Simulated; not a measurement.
# BeTe, r2SCAN: a self-consistent calculation at fixed positions

Program: an electronic-structure code (development build), plane waves with its own PAW datasets. The cell matches entry 9008838 of the Crystallography Open Database, at 0.979 times its volume per atom.

## Input

Lengths are in Å, energies in eV and positions fractional. Keys for the starting density, mixing and convergence are left out.

```yaml
crystal:
  lattice:
    - [0.0, 2.750603, 2.750603]
    - [2.750603, 0.0, 2.750603]
    - [2.750603, 2.750603, 0.0]
  atoms:
    - { symbol: Be, position: [0.0, 0.0, 0.0] }
    - { symbol: Te, position: [0.25, 0.25, 0.25] }
kpoints:
  mp_grid: { grid: [6, 6, 6], shift: [0.0, 0.0, 0.0] }
magnetization:
  spin_polarized: false
scf:
  occupations: { method: fermi_dirac }
  lower_state_search: "off"
hamiltonian:
  pseudopotentials: { kind: paw }
  xc: r2scan
basis:
  ecutwfc: 500
```

## Result

- Free energy: -7089.0212 eV per cell, -3544.5106 eV per atom (its zero depends on the PAW datasets)
- Energy extrapolated to zero smearing: -7089.0212 eV per cell
- Valence electrons: 18
- k-points at the start of the run: 16
- Spin: not polarised

Electrons near each atom are the smooth valence density's integral over a sphere (radii in Å: Be 1.31, Te 1.40). The spheres may overlap, only waves up to 11 Å⁻¹ are summed, and the values aren't ionic charges.

| Atom | Electrons |
|---|---|
| Be 1 | 2.08 |
| Te 2 | 14.38 |

Long-wave Fourier components of the smooth valence density, as its integral over the cell times exp(-iG·r), in electrons:

| h k l | d, Å | Re | Im |
|---|---|---|---|
| 0 0 1 | 3.176 | 0.66 | -9.90 |
| 0 1 0 | 3.176 | 0.66 | -9.90 |
| 1 0 0 | 3.176 | 0.66 | -9.90 |
| 1 1 1 | 3.176 | 0.66 | 9.90 |
| 0 1 1 | 2.751 | -8.28 | 0.00 |
| 1 0 1 | 2.751 | -8.28 | 0.00 |
| 1 1 0 | 2.751 | -8.28 | 0.00 |
| 0 1 -1 | 1.945 | 5.75 | 0.00 |
| 1 0 -1 | 1.945 | 5.75 | 0.00 |
| 1 1 2 | 1.945 | 5.75 | 0.00 |
| 1 2 1 | 1.945 | 5.75 | 0.00 |
| 1 -1 0 | 1.945 | 5.75 | 0.00 |
| 2 1 1 | 1.945 | 5.75 | 0.00 |
| 0 1 2 | 1.659 | -0.11 | 4.47 |

This state isn't known to be the ground state.
